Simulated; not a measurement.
# Ti2Ge2Er2, PBE: a self-consistent calculation at fixed positions

Program: an electronic-structure code (development build), plane waves with its own PAW datasets. The cell is strained, with displaced atoms. It was generated, and needn't be a real material.

## Input

Lengths are in Å, energies in eV and positions fractional. Keys for the starting density, mixing and convergence are left out.

```yaml
crystal:
  lattice:
    - [3.881148, -0.041297, 0.001862]
    - [-0.041297, 3.887843, -0.028132]
    - [0.003502, -0.052908, 7.244745]
  atoms:
    - { symbol: Ti, position: [0.768079, 0.25155, 0.000408] }
    - { symbol: Ti, position: [0.257595, 0.74166, 0.999589] }
    - { symbol: Ge, position: [0.258389, 0.259318, 0.253882] }
    - { symbol: Ge, position: [0.752027, 0.751789, 0.744565] }
    - { symbol: Er, position: [0.260966, 0.237587, 0.656475] }
    - { symbol: Er, position: [0.730968, 0.739318, 0.34717] }
kpoints:
  mp_grid: { grid: [5, 5, 3], shift: [0.0, 0.5, 0.0] }
magnetization:
  spin_polarized: true
scf:
  occupations: { method: fermi_dirac }
hamiltonian:
  pseudopotentials: { kind: paw }
  xc: pbe
basis:
  ecutwfc: 420
```

## Result

- Free energy: -37766.7484 eV per cell, -6294.4581 eV per atom (its zero depends on the PAW datasets)
- Energy extrapolated to zero smearing: -37766.5791 eV per cell
- Valence electrons: 96
- k-points at the start of the run: 38
- Spin: collinear
- Total spin moment of the cell: about 5.4 μB

Electrons near each atom are the smooth valence density's integral over a sphere (radii in Å: Ti 1.40, Ge 1.40, Er 1.40). The spheres may overlap, only waves up to 11 Å⁻¹ are summed, and the values aren't ionic charges. The spin moments are the program's own, from other spheres that don't overlap.

| Atom | Electrons | Spin moment, μB |
|---|---|---|
| Ti 1 | 11.12 | -0.03 |
| Ti 2 | 11.12 | -0.03 |
| Ge 3 | 13.40 | -0.01 |
| Ge 4 | 13.40 | 0.00 |
| Er 5 | 20.09 | 2.66 |
| Er 6 | 20.10 | 2.65 |

Long-wave Fourier components of the smooth valence density, as its integral over the cell times exp(-iG·r), in electrons:

| h k l | d, Å | Re | Im |
|---|---|---|---|
| 0 0 1 | 7.244 | -1.69 | 0.26 |
| 0 1 0 | 3.887 | -0.91 | 0.02 |
| 1 0 0 | 3.881 | -3.03 | -0.11 |
| 0 0 2 | 3.622 | -16.6 | 0.06 |
| 0 1 -1 | 3.446 | -5.51 | -3.05 |
| 1 0 1 | 3.422 | 7.16 | 0.92 |
| 1 0 -1 | 3.420 | -2.73 | -1.72 |
| 0 1 1 | 3.405 | 4.34 | 2.20 |
| 1 -1 0 | 2.776 | 32.3 | 0.15 |
| 1 1 0 | 2.717 | -31.7 | -2.15 |
| 0 1 -2 | 2.669 | 23.5 | 2.37 |
| 1 0 2 | 2.649 | -21.6 | -0.15 |
| 1 0 -2 | 2.647 | 25.0 | 1.24 |
| 0 1 2 | 2.631 | -23.4 | -1.26 |

This state isn't known to be the ground state. An open f shell has many self-consistent states, and a run often ends in a higher one.
